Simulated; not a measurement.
# Zn2Fe2Sb2, PBEsol: a self-consistent calculation at fixed positions

Program: an electronic-structure code (development build), plane waves with its own PAW datasets. The cell is strained, with displaced atoms. It was generated, and needn't be a real material.

## Input

Lengths are in Å, energies in eV and positions fractional. Keys for the starting density, mixing and convergence are left out.

```yaml
crystal:
  lattice:
    - [-2.739825, 5.466386, 2.720298]
    - [2.728212, -0.012706, 2.734097]
    - [2.70066, 2.706187, 0.014846]
  atoms:
    - { symbol: Zn, position: [0.381292, 0.10269, 0.759324] }
    - { symbol: Zn, position: [0.870997, 0.669243, 0.707875] }
    - { symbol: Fe, position: [0.118937, 0.404424, 0.190775], spin: 4, spin_axis: [0.81808, 0.45936, 0.34604] }
    - { symbol: Fe, position: [0.615399, 0.894843, 0.240031], spin: 4, spin_axis: [0.22074, -0.55072, 0.80497] }
    - { symbol: Sb, position: [0.000992, 0.993214, 0.996639] }
    - { symbol: Sb, position: [0.494151, 0.502658, 0.008884] }
kpoints:
  mp_grid: { grid: [3, 6, 6], shift: [0.0, 0.0, 0.5] }
magnetization:
  noncollinear: true
  spin_orbit: false
scf:
  occupations: { method: fermi_dirac }
hamiltonian:
  pseudopotentials: { kind: paw }
  xc: pbesol
basis:
  ecutwfc: 420
```

## Result

- Free energy: -28268.5582 eV per cell, -4711.4264 eV per atom (its zero depends on the PAW datasets)
- Energy extrapolated to zero smearing: -28268.4794 eV per cell
- Valence electrons: 86
- k-points at the start of the run: 54
- Spin: spinor wavefunctions, with every site's spin moment under 0.01 μB

Electrons near each atom are the smooth valence density's integral over a sphere (radii in Å: Zn 1.40, Fe 1.40, Sb 1.40). The spheres may overlap, only waves up to 11 Å⁻¹ are summed, and the values aren't ionic charges.

| Atom | Electrons |
|---|---|
| Zn 1 | 12.30 |
| Zn 2 | 12.23 |
| Fe 3 | 16.61 |
| Fe 4 | 16.56 |
| Sb 5 | 14.16 |
| Sb 6 | 14.15 |

Long-wave Fourier components of the smooth valence density, as its integral over the cell times exp(-iG·r), in electrons:

| h k l | d, Å | Re | Im |
|---|---|---|---|
| 1 0 0 | 6.299 | -0.71 | -0.30 |
| 0 1 0 | 3.292 | 2.33 | 3.59 |
| 0 1 1 | 3.275 | -2.61 | -0.39 |
| 1 0 1 | 3.267 | 0.85 | -4.04 |
| 1 -1 0 | 3.160 | 14.7 | 6.55 |
| 2 0 0 | 3.150 | 21.1 | -5.82 |
| 1 1 1 | 3.141 | 16.2 | 6.37 |
| 0 0 1 | 3.118 | 21.6 | -6.25 |
| 1 1 0 | 2.723 | -20.8 | 3.96 |
| 2 0 1 | 2.723 | -19.5 | -7.90 |
| 1 -1 -1 | 2.717 | -21.0 | 1.27 |
| 2 -1 0 | 2.513 | 2.63 | 2.03 |
| 2 1 1 | 2.500 | -1.55 | 1.78 |
| 1 0 -1 | 2.481 | 0.47 | -4.85 |

This state isn't known to be the ground state.
